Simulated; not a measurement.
# Y3Mo2Si4C2, revPBE: a self-consistent calculation at fixed positions

Program: an electronic-structure code (development build), plane waves with its own PAW datasets. The cell is a crystal's, with a point defect. It was generated, and needn't be a real material.

## Input

Lengths are in Å, energies in eV and positions fractional. Keys for the starting density, mixing and convergence are left out.

```yaml
crystal:
  lattice:
    - [6.761791, -0.004246, -0.00682]
    - [-0.004246, 6.790916, -0.004988]
    - [-0.004116, -0.00301, 4.094623]
  atoms:
    - { symbol: "Y", position: [0.161181, 0.697635, 0.490641] }
    - { symbol: "Y", position: [0.829516, 0.331117, 0.491297] }
    - { symbol: "Y", position: [0.674793, 0.827781, 0.507721] }
    - { symbol: Mo, position: [0.978519, 0.018738, 0.009323] }
    - { symbol: Mo, position: [0.481093, 0.523205, 0.022386] }
    - { symbol: Si, position: [0.643076, 0.146372, 0.979926] }
    - { symbol: Si, position: [0.871746, 0.626942, 0.008105] }
    - { symbol: Si, position: [0.388286, 0.903117, 0.024206] }
    - { symbol: Si, position: [0.135126, 0.367664, 0.015951] }
    - { symbol: C, position: [0.032677, 0.997525, 0.507534] }
    - { symbol: C, position: [0.485544, 0.486848, 0.54494] }
kpoints:
  mp_grid: { grid: [3, 3, 5], shift: [0.5, 0.0, 0.0] }
magnetization:
  spin_polarized: false
scf:
  occupations: { method: cold, width: 0.0153 }
  lower_state_search: "off"
hamiltonian:
  pseudopotentials: { kind: paw }
  xc: revpbe
basis:
  ecutwfc: 420
```

## Result

- Free energy: -24539.5610 eV per cell, -2230.8692 eV per atom (its zero depends on the PAW datasets)
- Energy extrapolated to zero smearing: -24539.5611 eV per cell
- Valence electrons: 85
- k-points at the start of the run: 23
- Spin: not polarised

Electrons near each atom are the smooth valence density's integral over a sphere (radii in Å: Y 1.40, Mo 1.40, Si 1.40, C 1.06). The spheres may overlap, only waves up to 11 Å⁻¹ are summed, and the values aren't ionic charges.

| Atom | Electrons |
|---|---|
| Y 1 | 9.20 |
| Y 2 | 9.16 |
| Y 3 | 9.11 |
| Mo 4 | 12.96 |
| Mo 5 | 12.93 |
| Si 6 | 3.61 |
| Si 7 | 3.60 |
| Si 8 | 3.39 |
| Si 9 | 3.38 |
| C 10 | 3.76 |
| C 11 | 3.72 |

Long-wave Fourier components of the smooth valence density, as its integral over the cell times exp(-iG·r), in electrons:

| h k l | d, Å | Re | Im |
|---|---|---|---|
| 0 1 0 | 6.791 | -2.92 | 8.18 |
| 1 0 0 | 6.762 | 4.94 | 7.99 |
| 1 -1 0 | 4.795 | 11.8 | 9.20 |
| 1 1 0 | 4.789 | 24.5 | -0.54 |
| 0 0 1 | 4.095 | 0.69 | -1.85 |
| 0 1 -1 | 3.509 | 1.93 | -6.47 |
| 1 0 -1 | 3.506 | -2.83 | -3.90 |
| 0 1 1 | 3.504 | 2.34 | -5.24 |
| 1 0 1 | 3.499 | -4.08 | -4.97 |
| 0 2 0 | 3.396 | 10.5 | 2.28 |
| 2 0 0 | 3.381 | 12.0 | -1.30 |
| 1 1 -1 | 3.116 | 8.39 | 1.47 |
| 1 -1 -1 | 3.114 | 15.9 | 1.32 |
| 1 -1 1 | 3.113 | 16.3 | 1.51 |

This state isn't known to be the ground state.
